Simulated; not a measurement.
# Ba4Cd4As6, LDA: a self-consistent calculation at fixed positions

Program: an electronic-structure code (development build), plane waves with its own PAW datasets. The cell is strained, with displaced atoms. It was generated, and needn't be a real material.

## Input

Lengths are in Å, energies in eV and positions fractional. Keys for the starting density, mixing and convergence are left out.

```yaml
crystal:
  lattice:
    - [0.082393, 4.375717, -0.046998]
    - [8.618206, -2.032142, 0.139024]
    - [-1.103452, 2.27528, -10.405142]
  atoms:
    - { symbol: Ba, position: [0.29712, 0.883791, 0.307123] }
    - { symbol: Ba, position: [0.734531, 0.117639, 0.66588] }
    - { symbol: Ba, position: [0.417919, 0.720746, 0.941836] }
    - { symbol: Ba, position: [0.606529, 0.259898, 0.046661] }
    - { symbol: Cd, position: [0.021988, 0.789408, 0.684451] }
    - { symbol: Cd, position: [0.961351, 0.249108, 0.31963] }
    - { symbol: Cd, position: [0.423369, 0.485062, 0.670327] }
    - { symbol: Cd, position: [0.5918, 0.527046, 0.346398] }
    - { symbol: As, position: [0.090222, 0.026436, 0.881892] }
    - { symbol: As, position: [0.903404, 0.964186, 0.104348] }
    - { symbol: As, position: [0.108179, 0.493271, 0.201141] }
    - { symbol: As, position: [0.85781, 0.508795, 0.797691] }
    - { symbol: As, position: [0.410649, 0.227331, 0.461219] }
    - { symbol: As, position: [0.654572, 0.777476, 0.528123] }
kpoints:
  mp_grid: { grid: [4, 2, 2], shift: [0.0, 0.0, 0.5] }
magnetization:
  spin_polarized: false
scf:
  occupations: { method: gaussian, width: 0.237 }
  lower_state_search: "off"
hamiltonian:
  pseudopotentials: { kind: paw }
  xc: lda
basis:
  ecutwfc: 420
```

## Result

- Free energy: -84242.0082 eV per cell, -6017.2863 eV per atom (its zero depends on the PAW datasets)
- Energy extrapolated to zero smearing: -84241.9904 eV per cell
- Valence electrons: 210
- k-points at the start of the run: 8
- Spin: not polarised

Electrons near each atom are the smooth valence density's integral over a sphere (radii in Å: Ba 1.40, Cd 1.40, As 1.40). The spheres may overlap, only waves up to 11 Å⁻¹ are summed, and the values aren't ionic charges.

| Atom | Electrons |
|---|---|
| Ba 1 | 7.39 |
| Ba 2 | 7.40 |
| Ba 3 | 7.41 |
| Ba 4 | 7.38 |
| Cd 5 | 18.82 |
| Cd 6 | 18.87 |
| Cd 7 | 18.83 |
| Cd 8 | 18.81 |
| As 9 | 14.11 |
| As 10 | 14.10 |
| As 11 | 14.18 |
| As 12 | 14.20 |
| As 13 | 14.10 |
| As 14 | 14.09 |

Long-wave Fourier components of the smooth valence density, as its integral over the cell times exp(-iG·r), in electrons:

| h k l | d, Å | Re | Im |
|---|---|---|---|
| 0 0 1 | 10.364 | -24.3 | 1.26 |
| 0 1 0 | 8.590 | -18.2 | 1.62 |
| 0 1 -1 | 7.055 | 46.7 | -2.02 |
| 0 1 1 | 6.246 | -9.09 | 3.83 |
| 0 0 2 | 5.182 | -29.1 | 3.34 |
| 0 1 -2 | 4.701 | 12.4 | 4.01 |
| 0 2 0 | 4.295 | 14.8 | 5.49 |
| 0 1 2 | 4.213 | 54.1 | -5.71 |
| 1 0 0 | 4.197 | 12.6 | 9.68 |
| 1 0 1 | 4.182 | 31.3 | -4.74 |
| 1 -1 1 | 4.157 | 11.4 | 12.1 |
| 0 2 -1 | 4.153 | 29.4 | -5.73 |
| 1 -1 0 | 4.075 | 33.3 | -3.74 |
| 0 2 1 | 3.805 | 34.0 | 3.11 |

This state isn't known to be the ground state.
